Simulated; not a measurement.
# Au4Br4, r2SCAN: a self-consistent calculation at fixed positions

Program: an electronic-structure code (development build), plane waves with its own PAW datasets. The cell is disordered. It was generated, and needn't be a real material.

## Input

Lengths are in Å, energies in eV and positions fractional. Keys for the starting density, mixing and convergence are left out.

```yaml
crystal:
  lattice:
    - [5.976236, -0.339095, -0.311137]
    - [0.140594, 7.059443, -0.352147]
    - [0.485856, 0.717055, 5.923996]
  atoms:
    - { symbol: Au, position: [0.55898, 0.744044, 0.812799] }
    - { symbol: Au, position: [0.234538, 0.041659, 0.059667] }
    - { symbol: Au, position: [0.06564, 0.84433, 0.593605] }
    - { symbol: Au, position: [0.885168, 0.467386, 0.189849] }
    - { symbol: Br, position: [0.728154, 0.98319, 0.216031] }
    - { symbol: Br, position: [0.393446, 0.598779, 0.308739] }
    - { symbol: Br, position: [0.753439, 0.199364, 0.644231] }
    - { symbol: Br, position: [0.185469, 0.419849, 0.750071] }
kpoints:
  mp_grid: { grid: [3, 3, 3], shift: [0.0, 0.0, 0.5] }
magnetization:
  spin_polarized: false
scf:
  occupations: { method: gaussian, width: 0.0425 }
  lower_state_search: "off"
hamiltonian:
  pseudopotentials: { kind: paw }
  xc: r2scan
basis:
  ecutwfc: 500
```

## Result

- Free energy: -63819.3986 eV per cell, -7977.4248 eV per atom (its zero depends on the PAW datasets)
- Energy extrapolated to zero smearing: -63819.3961 eV per cell
- Valence electrons: 104
- k-points at the start of the run: 14
- Spin: not polarised

Electrons near each atom are the smooth valence density's integral over a sphere (radii in Å: Au 1.40, Br 1.40). The spheres may overlap, only waves up to 11 Å⁻¹ are summed, and the values aren't ionic charges.

| Atom | Electrons |
|---|---|
| Au 1 | 17.47 |
| Au 2 | 17.46 |
| Au 3 | 17.46 |
| Au 4 | 17.45 |
| Br 5 | 5.89 |
| Br 6 | 5.91 |
| Br 7 | 5.89 |
| Br 8 | 5.88 |

Long-wave Fourier components of the smooth valence density, as its integral over the cell times exp(-iG·r), in electrons:

| h k l | d, Å | Re | Im |
|---|---|---|---|
| 0 1 0 | 7.047 | 6.45 | 19.0 |
| 1 0 0 | 5.989 | 10.9 | -3.63 |
| 0 0 1 | 5.970 | 9.89 | 2.35 |
| 0 1 1 | 4.728 | -14.0 | 1.17 |
| 1 -1 0 | 4.646 | -2.06 | -6.95 |
| 1 1 0 | 4.485 | 0.67 | -24.0 |
| 0 1 -1 | 4.400 | 18.5 | -16.0 |
| 1 0 1 | 4.282 | -5.62 | -14.2 |
| 1 0 -1 | 4.175 | -14.2 | 6.31 |
| 1 -1 -1 | 3.718 | 14.6 | -11.9 |
| 1 1 1 | 3.704 | -26.9 | -19.7 |
| 1 -1 1 | 3.617 | -10.6 | 12.4 |
| 0 2 0 | 3.523 | 9.12 | 8.20 |
| 1 1 -1 | 3.478 | -12.9 | -34.2 |

This state isn't known to be the ground state.
